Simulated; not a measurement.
# CmO2, r2SCAN +U with spin-orbit coupling: a self-consistent calculation at fixed positions

Program: an electronic-structure code (development build), plane waves with its own PAW datasets. The cell is a known structure type with other elements put in, at an estimated volume, with no exact symmetry. It was generated, and needn't be a real material.

## Input

Lengths are in Å, energies in eV and positions fractional. Keys for the starting density, mixing and convergence are left out.

```yaml
crystal:
  lattice:
    - [0.0, 2.67168716, 2.67168716]
    - [2.67168716, 0.0, 2.67168716]
    - [2.67168716, 2.67168716, 0.0]
  atoms:
    - { symbol: Cm, position: [0.999948304, 0.01325997, 0.973180535] }
    - { symbol: O, position: [0.24012686, 0.236762716, 0.247653173] }
    - { symbol: O, position: [0.765272506, 0.745158048, 0.721778232] }
kpoints:
  mp_grid: { grid: [6, 6, 6], shift: [0.0, 0.0, 0.0] }
magnetization:
  noncollinear: true
  spin_orbit: true
scf:
  occupations: { method: fermi_dirac, width: 0.0176 }
hamiltonian:
  pseudopotentials: { kind: paw_fr }
  xc: r2scan
  hubbard:
    projectors: all-electron-ortho-atomic
    sites: [{ species: Cm, l: f, u_eff: 7.15 }]
basis:
  ecutwfc: 500
```

## Result

- Free energy: -17310.1889 eV per cell, -5770.0630 eV per atom (its zero depends on the PAW datasets)
- Energy extrapolated to zero smearing: -17310.1889 eV per cell
- Valence electrons: 30
- k-points at the start of the run: 112
- Spin: spinor wavefunctions, with every site's spin moment under 0.01 μB

Electrons near each atom are the smooth valence density's integral over a sphere (radii in Å: Cm 1.40, O 0.95). The spheres may overlap, only waves up to 11 Å⁻¹ are summed, and the values aren't ionic charges.

| Atom | Electrons |
|---|---|
| Cm 1 | 15.29 |
| O 2 | 5.80 |
| O 3 | 5.80 |

Eigenvalues of the Hubbard occupation matrices (spin and orbital together):

- Cm 1 5f: 0.04 0.04 0.05 0.05 0.05 0.05 0.12 0.12 1.00 1.00 1.00 1.00 1.00 1.00

Long-wave Fourier components of the smooth valence density, as the integral over the cell of the density times exp(-iG·r), in electrons:

| h k l | d, Å | Re | Im |
|---|---|---|---|
| 0 0 1 | 3.085 | 8.78 | 1.54 |
| 0 1 0 | 3.085 | 9.88 | -0.78 |
| 1 0 0 | 3.085 | 10.4 | -0.01 |
| 1 1 1 | 3.085 | 9.41 | 0.80 |
| 0 1 1 | 2.672 | -0.15 | -0.59 |
| 1 0 1 | 2.672 | -0.32 | 0.72 |
| 1 1 0 | 2.672 | -0.20 | -1.02 |
| 0 1 -1 | 1.889 | 10.2 | -1.40 |
| 1 0 -1 | 1.889 | 10.2 | -1.42 |
| 1 1 2 | 1.889 | 10.0 | 2.48 |
| 1 2 1 | 1.889 | 10.3 | 1.09 |
| 1 -1 0 | 1.889 | 10.3 | -0.02 |
| 2 1 1 | 1.889 | 10.3 | 1.07 |
| 1 1 -1 | 1.611 | 3.92 | -0.84 |

A later search on this cell and these settings reached a state 1228 meV per atom lower, so the state above isn't the ground state. An open f shell has many self-consistent states, and a run often ends in a higher one.
